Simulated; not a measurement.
# Sr3B18, a composed functional: a self-consistent calculation at fixed positions

Program: an electronic-structure code (development build), plane waves with its own PAW datasets. The cell is a slab in vacuum. It was generated, and needn't be a real material.

## Input

Lengths are in Å, energies in eV and positions fractional. Keys for the starting density, mixing and convergence are left out.

```yaml
crystal:
  lattice:
    - [4.233586, 0.0, 0.0]
    - [0.059028, 4.20371, 0.0]
    - [0.0, 0.0, 28.43260853]
  atoms:
    - { symbol: Sr, position: [0.971539, 0.952139, 0.32899879] }
    - { symbol: Sr, position: [0.025195, 0.886986, 0.4742701] }
    - { symbol: Sr, position: [0.005879, 0.901093, 0.62377879] }
    - { symbol: B, position: [0.493976, 0.458748, 0.3591618] }
    - { symbol: B, position: [0.526843, 0.417305, 0.50934124] }
    - { symbol: B, position: [0.56175, 0.33601, 0.65097953] }
    - { symbol: B, position: [0.498152, 0.469484, 0.29895252] }
    - { symbol: B, position: [0.549076, 0.415241, 0.44438179] }
    - { symbol: B, position: [0.560354, 0.365164, 0.58863744] }
    - { symbol: B, position: [0.188873, 0.454945, 0.39877175] }
    - { symbol: B, position: [0.214776, 0.412525, 0.5508337] }
    - { symbol: B, position: [0.276589, 0.367169, 0.69854381] }
    - { symbol: B, position: [0.819614, 0.40239, 0.39864737] }
    - { symbol: B, position: [0.772705, 0.378489, 0.55113207] }
    - { symbol: B, position: [0.876469, 0.364234, 0.70104748] }
    - { symbol: B, position: [0.54642, 0.16903, 0.40280844] }
    - { symbol: B, position: [0.521732, 0.133583, 0.55081768] }
    - { symbol: B, position: [0.550259, 0.026706, 0.6989223] }
    - { symbol: B, position: [0.515079, 0.755298, 0.39644207] }
    - { symbol: B, position: [0.561174, 0.71671, 0.54737619] }
    - { symbol: B, position: [0.571075, 0.610623, 0.69641406] }
kpoints:
  mp_grid: { grid: [4, 4, 1], shift: [0.0, 0.0, 0.0] }
magnetization:
  spin_polarized: false
scf:
  occupations: { method: fermi_dirac }
  lower_state_search: "off"
hamiltonian:
  pseudopotentials: { kind: paw }
  xc:
    exchange: { pbe: { weight: 1.0, kappa: 0.967, mu: 0.1092 } }
    correlation: { pbe: { weight: 1.0, beta: 0.0355 } }
efield:
  axis: 3
  dipole_correction: true
  amplitude: 0.055
basis:
  ecutwfc: 420
```

## Result

- Free energy: -13205.0132 eV per cell, -628.8102 eV per atom (its zero depends on the PAW datasets)
- Energy extrapolated to zero smearing: -13204.9236 eV per cell
- Valence electrons: 84
- k-points at the start of the run: 10
- Spin: not polarised

Electrons near each atom are the smooth valence density's integral over a sphere (radii in Å: Sr 1.40, B 1.15). The spheres may overlap, only waves up to 11 Å⁻¹ are summed, and the values aren't ionic charges.

| Atom | Electrons |
|---|---|
| Sr 1 | 8.05 |
| Sr 2 | 8.04 |
| Sr 3 | 8.07 |
| B 4 | 3.67 |
| B 5 | 3.70 |
| B 6 | 3.19 |
| B 7 | 2.40 |
| B 8 | 3.33 |
| B 9 | 4.07 |
| B 10 | 3.33 |
| B 11 | 3.19 |
| B 12 | 3.22 |
| B 13 | 3.75 |
| B 14 | 4.31 |
| B 15 | 3.02 |
| B 16 | 3.80 |
| B 17 | 4.14 |
| B 18 | 2.85 |
| B 19 | 3.24 |
| B 20 | 3.37 |
| B 21 | 3.43 |

Long-wave Fourier components of the smooth valence density, as its integral over the cell times exp(-iG·r), in electrons:

| h k l | d, Å | Re | Im |
|---|---|---|---|
| 0 0 1 | 28.433 | -58.9 | 2.58 |
| 0 0 2 | 14.216 | 10.1 | -0.57 |
| 0 0 3 | 9.477 | 16.8 | -2.72 |
| 0 0 4 | 7.108 | -9.71 | 1.19 |
| 0 0 5 | 5.686 | -5.50 | 3.94 |
| 0 0 6 | 4.739 | 6.16 | -5.43 |
| 1 0 0 | 4.233 | -1.25 | 5.15 |
| 0 1 0 | 4.204 | -1.07 | -2.06 |
| 1 0 1 | 4.187 | 0.01 | -5.81 |
| 1 0 -1 | 4.187 | 1.31 | -0.92 |
| 0 1 1 | 4.159 | 3.27 | -0.38 |
| 0 1 -1 | 4.159 | -1.92 | 2.31 |
| 0 0 7 | 4.062 | 2.87 | 1.07 |
| 1 0 2 | 4.057 | 0.35 | 1.24 |

This state isn't known to be the ground state.
